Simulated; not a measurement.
# TaTl3, a composed functional: a self-consistent calculation at fixed positions

Program: an electronic-structure code (development build), plane waves with its own PAW datasets. The cell is a known structure type with other elements put in, then strained and with its atoms displaced. It was generated, and needn't be a real material.

## Input

Lengths are in Å, energies in eV and positions fractional. Keys for the starting density, mixing and convergence are left out.

```yaml
crystal:
  lattice:
    - [4.521137, 0.017286, 0.00691]
    - [0.017286, 4.516522, -0.02063]
    - [0.00691, -0.02063, 4.508883]
  atoms:
    - { symbol: Ta, position: [0.964393, 0.004889, 0.972962] }
    - { symbol: Tl, position: [0.990794, 0.49964, 0.541497] }
    - { symbol: Tl, position: [0.490451, 0.989302, 0.522479] }
    - { symbol: Tl, position: [0.478513, 0.49166, 0.022139] }
kpoints:
  mp_grid: { grid: [2, 2, 2], shift: [0, 0, 0] }
magnetization:
  spin_polarized: false
scf:
  occupations: { method: fermi_dirac, width: 0.0163 }
hamiltonian:
  pseudopotentials: { kind: paw }
  xc: { exchange: pbe, correlation: pbe, exx: { coeff: 0.446 } }
basis:
  ecutwfc: 420
```

## Result

The hybrid ran on the mesh above. Its free energy and density were then corrected to a 4×4×4 mesh, by adding the change that a PBE run showed between the two meshes.

- Free energy: -44260.8605 eV per cell, -11065.2151 eV per atom (its zero depends on the PAW datasets)
- Valence electrons: 52
- k-points at the start of the run: 8
- Spin: not polarised

Electrons near each atom are the smooth valence density's integral over a sphere (radii in Å: Ta 1.40, Tl 1.40). The spheres may overlap, only waves up to 11 Å⁻¹ are summed, and the values aren't ionic charges.

| Atom | Electrons |
|---|---|
| Ta 1 | 10.81 |
| Tl 2 | 11.42 |
| Tl 3 | 11.41 |
| Tl 4 | 11.40 |

Long-wave Fourier components of the smooth valence density, as its integral over the cell times exp(-iG·r), in electrons:

| h k l | d, Å | Re | Im |
|---|---|---|---|
| 1 0 0 | 4.521 | -0.43 | 0.78 |
| 0 1 0 | 4.516 | -0.30 | -0.18 |
| 0 0 1 | 4.509 | -0.11 | 4.09 |
| 1 1 0 | 3.208 | -0.80 | 1.32 |
| 0 1 -1 | 3.205 | -0.71 | -2.48 |
| 1 0 1 | 3.197 | -1.01 | 3.62 |
| 1 0 -1 | 3.188 | -0.09 | -2.49 |
| 1 -1 0 | 3.183 | -0.77 | 2.00 |
| 0 1 1 | 3.176 | -0.85 | 0.30 |
| 1 1 -1 | 2.619 | 22.2 | 5.38 |
| 1 -1 1 | 2.611 | 22.3 | -0.16 |
| 1 1 1 | 2.608 | 22.4 | 0.98 |
| 1 -1 -1 | 2.590 | 22.2 | 4.29 |
| 2 0 0 | 2.260 | 17.7 | 4.19 |

A later search on this cell and these settings reached a lower state, so the state above isn't the ground state.
